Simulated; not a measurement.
# Pb2Cu4O4, PBE +U: a self-consistent calculation at fixed positions

Program: an electronic-structure code (development build), plane waves with its own PAW datasets. The cell is a known structure type with other elements put in, then strained and with its atoms displaced. It was generated, and needn't be a real material. It carries a charge of -1 e.

## Input

Lengths are in Å, energies in eV and positions fractional. Keys for the starting density, mixing and convergence are left out.

```yaml
crystal:
  lattice:
    - [0.049888, 6.143301, 0.15389]
    - [5.299176, 0.045544, -0.016038]
    - [2.687542, 2.980455, -4.413921]
  atoms:
    - { symbol: Pb, position: [0.365922, 0.103766, 0.815984] }
    - { symbol: Pb, position: [0.649329, 0.875547, 0.223263] }
    - { symbol: Cu, position: [0.455341, 0.491255, 0.011186], spin: 1.0 }
    - { symbol: Cu, position: [0.984443, 0.455124, 0.035013], spin: 1.0 }
    - { symbol: O, position: [0.791119, 0.279968, 0.446329] }
    - { symbol: O, position: [0.246043, 0.273123, 0.418083] }
    - { symbol: O, position: [0.175435, 0.692335, 0.597309] }
    - { symbol: O, position: [0.723343, 0.692549, 0.611238] }
    - { symbol: Cu, position: [0.998712, 0.017558, 0.453098], spin: 1.0 }
    - { symbol: Cu, position: [0.984302, 0.489278, 0.491445], spin: 1.0 }
kpoints:
  mp_grid: { grid: [4, 4, 4], shift: [0.0, 0.0, 0.0] }
magnetization:
  spin_polarized: true
scf:
  occupations: { method: tetrahedron }
hamiltonian:
  pseudopotentials: { kind: paw }
  xc: pbe
  hubbard:
    projectors: all-electron-ortho-atomic
    sites: [{ species: Cu, l: d, u_eff: 3.83 }]
    double_counting: amf
total_charge: -1
basis:
  ecutwfc: 420
```

## Result

- Free energy: -52565.7648 eV per cell, -5256.5765 eV per atom (its zero depends on the PAW datasets)
- Valence electrons: 129
- k-points at the start of the run: 36
- Spin: collinear
- Total spin moment of the cell: about 0.9 μB

Electrons near each atom are the smooth valence density's integral over a sphere (radii in Å: Pb 1.40, Cu 1.40, O 0.95). The spheres may overlap, only waves up to 11 Å⁻¹ are summed, and the values aren't ionic charges. The spin moments are the program's own, from other spheres that don't overlap.

| Atom | Electrons | Spin moment, μB |
|---|---|---|
| Pb 1 | 12.00 | -0.01 |
| Pb 2 | 11.99 | -0.01 |
| Cu 3 | 19.09 | -0.03 |
| Cu 4 | 18.93 | -0.02 |
| O 5 | 5.79 | 0.08 |
| O 6 | 5.70 | 0.09 |
| O 7 | 5.61 | 0.10 |
| O 8 | 5.71 | 0.08 |
| Cu 9 | 19.35 | 0.37 |
| Cu 10 | 19.34 | 0.46 |

Long-wave Fourier components of the smooth valence density, as the integral over the cell of the density times exp(-iG·r), in electrons:

| h k l | d, Å | Re | Im |
|---|---|---|---|
| 1 0 0 | 5.186 | 24.0 | -0.39 |
| 1 0 1 | 4.947 | -25.1 | -15.3 |
| 0 1 1 | 4.574 | -21.6 | -2.82 |
| 0 1 0 | 4.547 | -22.8 | -8.03 |
| 0 0 1 | 4.479 | -11.6 | -9.13 |
| 1 1 1 | 4.045 | -3.03 | 2.83 |
| 1 -1 0 | 3.977 | 0.35 | 7.56 |
| 2 0 1 | 3.068 | 1.50 | 3.16 |
| 1 1 0 | 3.045 | -15.7 | -5.12 |
| 1 -1 -1 | 3.031 | -15.3 | 6.37 |
| 1 1 2 | 2.960 | 14.5 | 2.68 |
| 1 -1 1 | 2.920 | 17.6 | -0.25 |
| 1 0 -1 | 2.740 | -40.4 | 1.42 |
| 0 2 1 | 2.649 | 28.3 | 2.96 |

This state isn't known to be the ground state.
